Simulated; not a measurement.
# Al4Cu2Mg2, PBE with spin-orbit coupling: a self-consistent calculation at fixed positions

Program: an electronic-structure code (development build), plane waves with its own PAW datasets. The cell matches entry 7222567 of the Crystallography Open Database, at 0.985 times its volume per atom.

## Input

Lengths are in Å, energies in eV and positions fractional. Keys for the starting density, mixing and convergence are left out.

```yaml
crystal:
  lattice:
    - [3.991965, 0.0, 0.0]
    - [1.995983, -4.609482, 0.0]
    - [0.0, 0.0, -7.088602]
  atoms:
    - { symbol: Al, position: [0.35577, 0.28846, 0.9444] }
    - { symbol: Al, position: [0.64423, 0.71154, 0.4444] }
    - { symbol: Al, position: [0.64423, 0.71154, 0.0556] }
    - { symbol: Al, position: [0.35577, 0.28846, 0.5556] }
    - { symbol: Cu, position: [0.78008, 0.43984, 0.75], spin: 1, spin_axis: [0.0, 0.0, -1.0] }
    - { symbol: Cu, position: [0.21992, 0.56016, 0.25], spin: 1, spin_axis: [0.0, 0.0, -1.0] }
    - { symbol: Mg, position: [0.0651, 0.8698, 0.75] }
    - { symbol: Mg, position: [0.9349, 0.1302, 0.25] }
kpoints:
  mp_grid: { grid: [5, 4, 3], shift: [0.5, 0.0, 0.5] }
magnetization:
  noncollinear: true
  spin_orbit: true
scf:
  occupations: { method: fermi_dirac }
hamiltonian:
  pseudopotentials: { kind: paw_fr }
  xc: pbe
basis:
  ecutwfc: 420
```

## Result

- Free energy: -19250.2938 eV per cell, -2406.2867 eV per atom (its zero depends on the PAW datasets)
- Energy extrapolated to zero smearing: -19250.2606 eV per cell
- Valence electrons: 70
- k-points at the start of the run: 22
- Spin: spinor wavefunctions, with every site's spin moment under 0.01 μB

Electrons near each atom are the smooth valence density's integral over a sphere (radii in Å: Al 1.40, Cu 1.40, Mg 1.40). The spheres may overlap, only waves up to 11 Å⁻¹ are summed, and the values aren't ionic charges.

| Atom | Electrons |
|---|---|
| Al 1 | 2.21 |
| Al 2 | 2.21 |
| Al 3 | 2.21 |
| Al 4 | 2.21 |
| Cu 5 | 18.86 |
| Cu 6 | 18.86 |
| Mg 7 | 8.97 |
| Mg 8 | 8.97 |

Long-wave Fourier components of the smooth valence density, as its integral over the cell times exp(-iG·r), in electrons:

| h k l | d, Å | Re | Im |
|---|---|---|---|
| 0 1 0 | 4.609 | -21.3 | 0.00 |
| 0 1 1 | 3.864 | 1.89 | 0.00 |
| 0 1 -1 | 3.864 | -1.89 | 0.00 |
| 1 0 0 | 3.663 | 17.6 | 0.00 |
| 1 1 0 | 3.663 | 17.6 | 0.00 |
| 0 0 2 | 3.544 | -43.6 | 0.00 |
| 1 0 1 | 3.254 | -23.1 | 0.00 |
| 1 0 -1 | 3.254 | 23.1 | 0.00 |
| 1 1 1 | 3.254 | 23.1 | 0.00 |
| 1 1 -1 | 3.254 | -23.1 | 0.00 |
| 0 1 2 | 2.810 | 16.5 | 0.00 |
| 0 1 -2 | 2.810 | 16.5 | 0.00 |
| 1 0 2 | 2.547 | -17.3 | 0.00 |
| 1 0 -2 | 2.547 | -17.3 | 0.00 |

This state isn't known to be the ground state.
